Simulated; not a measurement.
# La4Se8Pd4, PBE: a self-consistent calculation at fixed positions

Program: an electronic-structure code (development build), plane waves with its own PAW datasets. The cell is a known structure type with other elements put in, then strained and with its atoms displaced. It was generated, and needn't be a real material.

## Input

Lengths are in Å, energies in eV and positions fractional. Keys for the starting density, mixing and convergence are left out.

```yaml
crystal:
  lattice:
    - [6.923996, -0.011438, -0.014322]
    - [-0.012634, 7.637732, -0.017527]
    - [-1.11524, -0.014595, 7.173055]
  atoms:
    - { symbol: La, position: [0.810927, 0.058332, 0.190891] }
    - { symbol: La, position: [0.185147, 0.556631, 0.304479] }
    - { symbol: La, position: [0.187185, 0.947066, 0.807139] }
    - { symbol: La, position: [0.823876, 0.443652, 0.714391] }
    - { symbol: Se, position: [0.424383, 0.606119, 0.718271] }
    - { symbol: Se, position: [0.576608, 0.118725, 0.780218] }
    - { symbol: Se, position: [0.592608, 0.382824, 0.283027] }
    - { symbol: Se, position: [0.423513, 0.878273, 0.223201] }
    - { symbol: Pd, position: [0.407524, 0.16548, 0.442611] }
    - { symbol: Pd, position: [0.581068, 0.646257, 0.064239] }
    - { symbol: Pd, position: [0.583728, 0.850321, 0.559492] }
    - { symbol: Pd, position: [0.399504, 0.353033, 0.926642] }
    - { symbol: Se, position: [0.088678, 0.231296, 0.496825] }
    - { symbol: Se, position: [0.903724, 0.726181, 0.008853] }
    - { symbol: Se, position: [0.917323, 0.774231, 0.513949] }
    - { symbol: Se, position: [0.084559, 0.276467, 0.008998] }
kpoints:
  mp_grid: { grid: [3, 3, 3], shift: [0.5, 0.5, 0.0] }
magnetization:
  spin_polarized: false
scf:
  occupations: { method: fermi_dirac, width: 0.0399 }
  lower_state_search: "off"
hamiltonian:
  pseudopotentials: { kind: paw }
  xc: pbe
basis:
  ecutwfc: 420
```

## Result

- Free energy: -96664.0266 eV per cell, -6041.5017 eV per atom (its zero depends on the PAW datasets)
- Energy extrapolated to zero smearing: -96663.9946 eV per cell
- Valence electrons: 244
- k-points at the start of the run: 14
- Spin: not polarised

Electrons near each atom are the smooth valence density's integral over a sphere (radii in Å: La 1.40, Se 1.40, Pd 1.40). The spheres may overlap, only waves up to 11 Å⁻¹ are summed, and the values aren't ionic charges.

| Atom | Electrons |
|---|---|
| La 1 | 8.19 |
| La 2 | 8.20 |
| La 3 | 8.19 |
| La 4 | 8.21 |
| Se 5 | 15.15 |
| Se 6 | 15.15 |
| Se 7 | 15.11 |
| Se 8 | 15.14 |
| Pd 9 | 17.39 |
| Pd 10 | 17.44 |
| Pd 11 | 17.37 |
| Pd 12 | 17.41 |
| Se 13 | 15.25 |
| Se 14 | 15.23 |
| Se 15 | 15.19 |
| Se 16 | 15.26 |

Long-wave Fourier components of the smooth valence density, as its integral over the cell times exp(-iG·r), in electrons:

| h k l | d, Å | Re | Im |
|---|---|---|---|
| 0 1 0 | 7.638 | -3.63 | -1.85 |
| 0 0 1 | 7.171 | -0.18 | 0.69 |
| 1 0 0 | 6.840 | -42.9 | -0.81 |
| 1 0 -1 | 5.386 | -0.22 | 2.78 |
| 0 1 -1 | 5.240 | -25.0 | 0.99 |
| 0 1 1 | 5.216 | -23.1 | 0.77 |
| 1 -1 0 | 5.105 | 29.0 | 1.84 |
| 1 1 0 | 5.085 | -27.8 | -0.02 |
| 1 0 1 | 4.604 | 2.57 | 0.27 |
| 1 1 -1 | 4.402 | 23.8 | -0.97 |
| 1 -1 -1 | 4.401 | 17.3 | -0.24 |
| 1 -1 1 | 3.953 | 12.3 | 3.89 |
| 1 1 1 | 3.933 | 6.30 | -2.83 |
| 0 2 0 | 3.819 | -43.3 | 2.31 |

This state isn't known to be the ground state.
